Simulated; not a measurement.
# Er2O2B2, r2SCAN: a self-consistent calculation at fixed positions

Program: an electronic-structure code (development build), plane waves with its own PAW datasets. The cell is a known structure type with other elements put in, at an estimated volume. It was generated, and needn't be a real material.

## Input

Lengths are in Å, energies in eV and positions fractional. Keys for the starting density, mixing and convergence are left out.

```yaml
crystal:
  lattice:
    - [3.80602045, 0.0, 0.0]
    - [0.0, 3.80602045, 0.0]
    - [0.0, 0.0, 5.4443482]
  atoms:
    - { symbol: Er, position: [0.0, 0.5, 0.778], spin: 3.0 }
    - { symbol: Er, position: [0.5, 0.0, 0.222], spin: 3.0 }
    - { symbol: O, position: [0.0, 0.0, 0.5] }
    - { symbol: O, position: [0.5, 0.5, 0.5] }
    - { symbol: B, position: [0.0, 0.0, 0.0] }
    - { symbol: B, position: [0.5, 0.5, 0.0] }
kpoints:
  mp_grid: { grid: [5, 5, 4], shift: [0.0, 0.0, 0.0] }
magnetization:
  spin_polarized: true
scf:
  occupations: { method: gaussian, width: 0.0754 }
hamiltonian:
  pseudopotentials: { kind: paw }
  xc: r2scan
basis:
  ecutwfc: 500
```

## Result

- Free energy: -25645.9564 eV per cell, -4274.3261 eV per atom (its zero depends on the PAW datasets)
- Energy extrapolated to zero smearing: -25645.9520 eV per cell
- Valence electrons: 62
- k-points at the start of the run: 51 (the crystal's symmetry wasn't imposed)
- Spin: collinear
- Total spin moment of the cell: about 5.9 μB

Electrons near each atom are the smooth valence density's integral over a sphere (radii in Å: Er 1.40, O 0.95, B 1.15). The spheres may overlap, only waves up to 11 Å⁻¹ are summed, and the values aren't ionic charges. The spin moments are the program's own, from other spheres that don't overlap.

| Atom | Electrons | Spin moment, μB |
|---|---|---|
| Er 1 | 20.25 | 2.96 |
| Er 2 | 20.25 | 2.96 |
| O 3 | 5.55 | 0.00 |
| O 4 | 5.55 | 0.00 |
| B 5 | 2.78 | -0.02 |
| B 6 | 2.78 | -0.02 |

Long-wave Fourier components of the smooth valence density, as its integral over the cell times exp(-iG·r), in electrons:

| h k l | d, Å | Re | Im |
|---|---|---|---|
| 0 0 1 | 5.444 | 0.19 | 0.00 |
| 0 1 1 | 3.119 | 0.00 | -29.0 |
| 0 1 -1 | 3.119 | 0.00 | 29.0 |
| 1 0 1 | 3.119 | 0.00 | 29.0 |
| 1 0 -1 | 3.119 | 0.00 | -29.0 |
| 0 0 2 | 2.722 | -14.2 | 0.00 |
| 1 1 0 | 2.691 | -16.2 | 0.00 |
| 1 -1 0 | 2.691 | -16.2 | 0.00 |
| 1 1 1 | 2.413 | -10.1 | 0.03 |
| 1 1 -1 | 2.413 | -10.1 | -0.03 |
| 1 -1 1 | 2.413 | -10.1 | -0.03 |
| 1 -1 -1 | 2.413 | -10.1 | 0.03 |
| 0 1 2 | 2.214 | 0.00 | -7.82 |
| 0 1 -2 | 2.214 | 0.00 | 7.82 |

This state isn't known to be the ground state. An open f shell has many self-consistent states, and a run often ends in a higher one.
